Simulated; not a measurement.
# CrN, LDA with spin-orbit coupling: a self-consistent calculation at fixed positions

Program: an electronic-structure code (development build), plane waves with its own PAW datasets. The cell is a known structure type with other elements put in, at an estimated volume. It was generated, and needn't be a real material.

## Input

Lengths are in Å, energies in eV and positions fractional. Keys for the starting density, mixing and convergence are left out.

```yaml
crystal:
  lattice:
    - [0.0, 1.906392, 1.906392]
    - [1.906392, 0.0, 1.906392]
    - [1.906392, 1.906392, 0.0]
  atoms:
    - { symbol: Cr, position: [0.0, 0.0, 0.0], spin: 3, spin_axis: [0.0, 0.70711, 0.70711] }
    - { symbol: "N", position: [0.5, 0.5, 0.5] }
kpoints:
  mp_grid: { grid: [8, 8, 8], shift: [0.0, 0.0, 0.0] }
magnetization:
  noncollinear: true
  spin_orbit: true
scf:
  occupations: { method: fermi_dirac }
hamiltonian:
  pseudopotentials: { kind: paw_fr }
  xc: lda
basis:
  ecutwfc: 420
```

## Result

- Free energy: -3697.6916 eV per cell, -1848.8458 eV per atom (its zero depends on the PAW datasets)
- Energy extrapolated to zero smearing: -3697.6556 eV per cell
- Valence electrons: 19
- k-points at the start of the run: 95
- Spin: spinor wavefunctions
- Total spin moment of the cell: about (0.0, 0.1, 0.1) μB

Electrons near each atom are the smooth valence density's integral over a sphere (radii in Å: Cr 1.40, N 1.02). The spheres may overlap, only waves up to 11 Å⁻¹ are summed, and the values aren't ionic charges. The spin moments are the program's own, under a smooth weight round each atom that overlaps its neighbours', so an atom can show some of a neighbour's spin and they needn't add up to the total.

| Atom | Electrons | Spin moment (x, y, z), μB |
|---|---|---|
| Cr 1 | 15.65 | 0.00, 0.10, 0.10 |
| N 2 | 5.40 | 0.00, 0.03, 0.03 |

Long-wave Fourier components of the smooth valence density, as its integral over the cell times exp(-iG·r), in electrons:

| h k l | d, Å | Re | Im |
|---|---|---|---|
| 0 1 0 | 2.201 | 4.88 | 0.00 |
| 1 0 0 | 2.201 | 4.88 | 0.00 |
| 0 0 1 | 2.201 | 4.88 | 0.00 |
| 1 1 1 | 2.201 | 4.88 | 0.00 |
| 1 1 0 | 1.906 | 8.18 | 0.00 |
| 0 1 1 | 1.906 | 8.18 | 0.00 |
| 1 0 1 | 1.906 | 8.18 | 0.00 |
| 0 1 -1 | 1.348 | 4.40 | 0.00 |
| 1 0 -1 | 1.348 | 4.40 | 0.00 |
| 1 -1 0 | 1.348 | 4.40 | 0.00 |
| 1 2 1 | 1.348 | 4.40 | 0.00 |
| 2 1 1 | 1.348 | 4.40 | 0.00 |
| 1 1 2 | 1.348 | 4.40 | 0.00 |
| 0 2 1 | 1.150 | 2.12 | 0.00 |

This state isn't known to be the ground state.
